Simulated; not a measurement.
# IrB3La, r2SCAN0: a self-consistent calculation at fixed positions

Program: an electronic-structure code (development build), plane waves with its own PAW datasets. The cell is a known structure type with other elements put in, at an estimated volume. It was generated, and needn't be a real material.

## Input

Lengths are in Å, energies in eV and positions fractional. Keys for the starting density, mixing and convergence are left out.

```yaml
crystal:
  lattice:
    - [0.0, 3.783559, 0.0]
    - [3.783559, 0.0, 0.0]
    - [1.89178, 1.89178, -4.34641]
  atoms:
    - { symbol: Ir, position: [0.0, 0.0, 0.0] }
    - { symbol: B, position: [0.7599, 0.7599, 0.4802] }
    - { symbol: B, position: [0.6088, 0.1088, 0.7824] }
    - { symbol: B, position: [0.1088, 0.6088, 0.7824] }
    - { symbol: La, position: [0.3455, 0.3455, 0.309] }
kpoints:
  mp_grid: { grid: [3, 3, 3], shift: [0, 0, 0] }
magnetization:
  spin_polarized: false
scf:
  occupations: { method: fermi_dirac, width: 0.072 }
hamiltonian:
  pseudopotentials: { kind: paw }
  xc: r2scan0
basis:
  ecutwfc: 500
```

## Result

The hybrid ran on the mesh above. Its free energy and density were then corrected to a 5×5×4 mesh, by adding the change that an r2SCAN run showed between the two meshes.

- Free energy: -18678.3885 eV per cell, -3735.6777 eV per atom (its zero depends on the PAW datasets)
- Valence electrons: 37
- k-points at the start of the run: 6
- Spin: not polarised

Electrons near each atom are the smooth valence density's integral over a sphere (radii in Å: Ir 1.40, B 1.15, La 1.40). The spheres may overlap, only waves up to 11 Å⁻¹ are summed, and the values aren't ionic charges.

| Atom | Electrons |
|---|---|
| Ir 1 | 16.76 |
| B 2 | 2.74 |
| B 3 | 2.84 |
| B 4 | 2.84 |
| La 5 | 8.47 |

Long-wave Fourier components of the smooth valence density, as its integral over the cell times exp(-iG·r), in electrons:

| h k l | d, Å | Re | Im |
|---|---|---|---|
| 0 0 1 | 4.346 | 9.40 | -2.45 |
| 0 1 0 | 3.469 | 8.62 | -2.54 |
| 0 1 1 | 3.469 | 8.63 | 2.54 |
| 1 0 0 | 3.469 | 8.62 | -2.54 |
| 1 0 1 | 3.469 | 8.63 | 2.54 |
| 1 1 1 | 2.675 | 10.8 | 0.00 |
| 1 -1 0 | 2.675 | 10.8 | 0.00 |
| 0 1 2 | 2.300 | 9.16 | 1.29 |
| 0 1 -1 | 2.300 | 9.16 | -1.29 |
| 1 0 2 | 2.300 | 9.16 | 1.29 |
| 1 0 -1 | 2.300 | 9.16 | -1.29 |
| 1 1 0 | 2.278 | 5.26 | 3.53 |
| 1 -1 1 | 2.278 | 5.27 | -3.53 |
| 1 -1 -1 | 2.278 | 5.27 | 3.53 |

This state isn't known to be the ground state.
